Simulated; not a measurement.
# H8S4, a composed functional: a self-consistent calculation at fixed positions

Program: an electronic-structure code (development build), plane waves with its own PAW datasets. The cell is strained, with displaced atoms. It was generated, and needn't be a real material.

## Input

Lengths are in Å, energies in eV and positions fractional. Keys for the starting density, mixing and convergence are left out.

```yaml
crystal:
  lattice:
    - [-5.700418, 0.001417, 0.011352]
    - [-0.011352, 0.007082, 5.732491]
    - [2.854468, 5.727217, -2.864839]
  atoms:
    - { symbol: H, position: [0.867614, 0.360069, 0.234422] }
    - { symbol: H, position: [0.388067, 0.890148, 0.271738] }
    - { symbol: H, position: [0.62373, 0.61329, 0.742196] }
    - { symbol: H, position: [0.13136, 0.133251, 0.747811] }
    - { symbol: H, position: [0.596227, 0.092504, 0.730595] }
    - { symbol: H, position: [0.106428, 0.64391, 0.766995] }
    - { symbol: H, position: [0.855023, 0.855183, 0.238504] }
    - { symbol: H, position: [0.350331, 0.347202, 0.243325] }
    - { symbol: S, position: [0.010117, 0.000448, 0.020568] }
    - { symbol: S, position: [0.491078, 0.50093, 0.010869] }
    - { symbol: S, position: [0.752303, 0.242946, 0.490436] }
    - { symbol: S, position: [0.236623, 0.732377, 0.477823] }
kpoints:
  mp_grid: { grid: [4, 4, 3], shift: [0.0, 0.5, 0.0] }
magnetization:
  spin_polarized: false
scf:
  occupations: { method: gaussian, width: 0.0616 }
  lower_state_search: "off"
hamiltonian:
  pseudopotentials: { kind: paw }
  xc:
    exchange: { pbe: { weight: 1.0, kappa: 1.263, mu: 0.2098 } }
    correlation: { pbe: { weight: 1.0, beta: 0.0862 } }
basis:
  ecutwfc: 420
```

## Result

- Free energy: -3711.5094 eV per cell, -309.2924 eV per atom (its zero depends on the PAW datasets)
- Energy extrapolated to zero smearing: -3711.5072 eV per cell
- Valence electrons: 32
- k-points at the start of the run: 24
- Spin: not polarised

Electrons near each atom are the smooth valence density's integral over a sphere (radii in Å: H 0.66, S 1.32). The spheres may overlap, only waves up to 11 Å⁻¹ are summed, and the values aren't ionic charges.

| Atom | Electrons |
|---|---|
| H 1 | 0.39 |
| H 2 | 0.38 |
| H 3 | 0.38 |
| H 4 | 0.38 |
| H 5 | 0.38 |
| H 6 | 0.38 |
| H 7 | 0.38 |
| H 8 | 0.39 |
| S 9 | 4.83 |
| S 10 | 4.82 |
| S 11 | 4.82 |
| S 12 | 4.82 |

Long-wave Fourier components of the smooth valence density, as the integral over the cell of the density times exp(-iG·r), in electrons:

| h k l | d, Å | Re | Im |
|---|---|---|---|
| 0 0 1 | 5.731 | 0.00 | -1.86 |
| 0 1 0 | 5.132 | -0.06 | -0.02 |
| 0 1 -1 | 5.122 | -0.08 | 0.31 |
| 1 0 0 | 5.105 | 0.31 | -0.53 |
| 1 0 -1 | 5.103 | 0.12 | -0.23 |
| 1 1 -1 | 4.050 | -0.01 | 0.57 |
| 1 -1 0 | 4.034 | 0.02 | 0.15 |
| 1 1 0 | 3.311 | 11.1 | 0.51 |
| 1 1 -2 | 3.304 | 11.9 | 0.61 |
| 1 -1 -1 | 3.301 | 11.4 | -0.28 |
| 1 -1 1 | 3.297 | 11.7 | -0.24 |
| 0 1 1 | 3.183 | 0.04 | -0.13 |
| 0 1 -2 | 3.176 | 0.33 | 0.32 |
| 1 0 1 | 3.175 | -0.21 | -0.55 |

This state isn't known to be the ground state.
